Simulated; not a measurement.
# SPb, PBE: a self-consistent calculation at fixed positions

Program: an electronic-structure code (development build), plane waves with its own PAW datasets. The system is an isolated atom, molecule or cluster in a periodic box.

## Input

Lengths are in Å, energies in eV and positions fractional. Keys for the starting density, mixing and convergence are left out.

```yaml
crystal:
  lattice:
    - [12.819074, 0.0, 0.0]
    - [0.0, 11.633823, 0.0]
    - [0.0, 0.0, 11.269612]
  atoms:
    - { symbol: S, position: [0.420200255, 0.527990703, 0.486367731], spin: 1.0 }
    - { symbol: Pb, position: [0.579799745, 0.472009297, 0.513632269], spin: 1.0 }
kpoints:
  mp_grid: { grid: [1, 1, 1], shift: [0.0, 0.0, 0.0] }
magnetization:
  spin_polarized: true
scf:
  occupations: { method: gaussian, width: 0.1384 }
hamiltonian:
  pseudopotentials: { kind: paw }
  xc: pbe
basis:
  ecutwfc: 420
```

## Result

- Free energy: -12807.2626 eV per cell, -6403.6313 eV per atom (its zero depends on the PAW datasets)
- Energy extrapolated to zero smearing: -12807.2626 eV per cell
- Valence electrons: 20
- k-points at the start of the run: 1
- Spin: collinear, with every site's spin moment under 0.01 μB

Electrons near each atom are the smooth valence density's integral over a sphere (radii in Å: S 1.32, Pb 1.40). The spheres may overlap, only waves up to 11 Å⁻¹ are summed, and the values aren't ionic charges.

| Atom | Electrons |
|---|---|
| S 1 | 5.35 |
| Pb 2 | 12.16 |

Long-wave Fourier components of the smooth valence density, as its integral over the cell times exp(-iG·r), in electrons:

| h k l | d, Å | Re | Im |
|---|---|---|---|
| 1 0 0 | 12.819 | -16.8 | 3.41 |
| 0 1 0 | 11.634 | -18.7 | -1.25 |
| 0 0 1 | 11.270 | -18.9 | 0.61 |
| 1 1 0 | 8.615 | 17.3 | -2.23 |
| 1 -1 0 | 8.615 | 14.1 | -4.29 |
| 1 0 1 | 8.464 | 15.1 | -3.81 |
| 1 0 -1 | 8.464 | 16.6 | -2.80 |
| 0 1 1 | 8.095 | 17.9 | 0.63 |
| 0 1 -1 | 8.095 | 17.4 | 1.79 |
| 1 1 1 | 6.844 | -15.8 | 2.70 |
| 1 1 -1 | 6.844 | -16.8 | 1.62 |
| 1 -1 1 | 6.844 | -12.4 | 4.58 |
| 1 -1 -1 | 6.844 | -14.3 | 3.74 |
| 2 0 0 | 6.410 | 9.04 | -5.43 |

This state isn't known to be the ground state.
